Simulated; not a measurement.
# SrAl3, PBE: a self-consistent calculation at fixed positions

Program: an electronic-structure code (development build), plane waves with its own PAW datasets. The cell is a known structure type with other elements put in, then strained and with its atoms displaced. It was generated, and needn't be a real material.

## Input

Lengths are in Å, energies in eV and positions fractional. Keys for the starting density, mixing and convergence are left out.

```yaml
crystal:
  lattice:
    - [4.195479, 0.002891, 0.008685]
    - [0.002891, 4.192094, 0.005897]
    - [0.008685, 0.005897, 4.201865]
  atoms:
    - { symbol: Sr, position: [0.97012, 0.988318, 0.926148] }
    - { symbol: Al, position: [0.018062, 0.439059, 0.526051] }
    - { symbol: Al, position: [0.497842, 0.028273, 0.482614] }
    - { symbol: Al, position: [0.572565, 0.473517, 0.044598] }
kpoints:
  mp_grid: { grid: [4, 4, 4], shift: [0.5, 0.5, 0.0] }
magnetization:
  spin_polarized: false
scf:
  occupations: { method: fermi_dirac }
  lower_state_search: "off"
hamiltonian:
  pseudopotentials: { kind: paw }
  xc: pbe
basis:
  ecutwfc: 420
```

## Result

- Free energy: -5154.6317 eV per cell, -1288.6579 eV per atom (its zero depends on the PAW datasets)
- Energy extrapolated to zero smearing: -5154.5967 eV per cell
- Valence electrons: 19
- k-points at the start of the run: 32
- Spin: not polarised

Electrons near each atom are the smooth valence density's integral over a sphere (radii in Å: Sr 1.40, Al 1.40). The spheres may overlap, only waves up to 11 Å⁻¹ are summed, and the values aren't ionic charges.

| Atom | Electrons |
|---|---|
| Sr 1 | 8.55 |
| Al 2 | 2.21 |
| Al 3 | 2.18 |
| Al 4 | 2.15 |

Long-wave Fourier components of the smooth valence density, as its integral over the cell times exp(-iG·r), in electrons:

| h k l | d, Å | Re | Im |
|---|---|---|---|
| 0 0 1 | 4.202 | 4.50 | 2.64 |
| 1 0 0 | 4.195 | 5.22 | 1.66 |
| 0 1 0 | 4.192 | 5.30 | -0.52 |
| 1 0 1 | 2.975 | 3.35 | 3.33 |
| 0 1 1 | 2.972 | 3.46 | 2.55 |
| 1 1 0 | 2.967 | 3.92 | 0.95 |
| 0 1 -1 | 2.963 | 3.74 | -1.47 |
| 1 -1 0 | 2.963 | 3.99 | 0.32 |
| 1 0 -1 | 2.963 | 3.93 | -1.23 |
| 1 1 1 | 2.430 | 2.77 | 2.18 |
| 1 -1 1 | 2.423 | 2.93 | 1.67 |
| 1 -1 -1 | 2.421 | 3.29 | -1.21 |
| 1 1 -1 | 2.418 | 3.40 | -0.63 |
| 0 0 2 | 2.101 | 1.23 | 2.09 |

This state isn't known to be the ground state.
